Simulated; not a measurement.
# KLaF2, PBE: a self-consistent calculation at fixed positions

Program: an electronic-structure code (development build), plane waves with its own PAW datasets. The cell is a known structure type with other elements put in, then strained and with its atoms displaced. It was generated, and needn't be a real material.

## Input

Lengths are in Å, energies in eV and positions fractional. Keys for the starting density, mixing and convergence are left out.

```yaml
crystal:
  lattice:
    - [3.847953, -0.014379, -0.000417]
    - [-1.936429, 3.347026, -0.001771]
    - [-1.92883, 1.116614, 6.48242]
  atoms:
    - { symbol: K, position: [0.006826, 0.004913, 0.99828] }
    - { symbol: La, position: [0.512702, 0.452821, 0.505536] }
    - { symbol: F, position: [0.204908, 0.750915, 0.697811] }
    - { symbol: F, position: [0.814063, 0.280136, 0.275589] }
kpoints:
  mp_grid: { grid: [6, 6, 3], shift: [0.5, 0.0, 0.0] }
magnetization:
  spin_polarized: false
scf:
  occupations: { method: fermi_dirac }
  lower_state_search: "off"
hamiltonian:
  pseudopotentials: { kind: paw }
  xc: pbe
basis:
  ecutwfc: 420
```

## Result

- Free energy: -9408.2298 eV per cell, -2352.0574 eV per atom (its zero depends on the PAW datasets)
- Energy extrapolated to zero smearing: -9408.1814 eV per cell
- Valence electrons: 34
- k-points at the start of the run: 54
- Spin: not polarised

Electrons near each atom are the smooth valence density's integral over a sphere (radii in Å: K 1.40, La 1.40, F 0.96). The spheres may overlap, only waves up to 11 Å⁻¹ are summed, and the values aren't ionic charges.

| Atom | Electrons |
|---|---|
| K 1 | 7.87 |
| La 2 | 8.29 |
| F 3 | 6.70 |
| F 4 | 6.68 |

Long-wave Fourier components of the smooth valence density, as its integral over the cell times exp(-iG·r), in electrons:

| h k l | d, Å | Re | Im |
|---|---|---|---|
| 0 0 1 | 6.483 | -4.17 | 0.10 |
| 1 -1 -1 | 3.296 | 1.04 | 1.37 |
| 0 1 0 | 3.292 | 0.00 | -1.45 |
| 1 0 0 | 3.276 | 4.69 | -0.05 |
| 0 0 2 | 3.241 | 0.02 | -1.91 |
| 1 -1 0 | 3.163 | -1.55 | -2.07 |
| 0 1 1 | 3.158 | -1.15 | 1.20 |
| 1 0 -1 | 3.146 | -1.43 | 1.10 |
| 1 -1 -2 | 2.755 | 18.0 | -2.49 |
| 0 1 -1 | 2.754 | 18.1 | -0.94 |
| 1 0 1 | 2.743 | 16.7 | -0.34 |
| 1 -1 1 | 2.537 | 6.12 | 1.73 |
| 0 1 2 | 2.532 | 6.70 | -0.36 |
| 1 0 -2 | 2.528 | 2.55 | -0.53 |

This state isn't known to be the ground state.
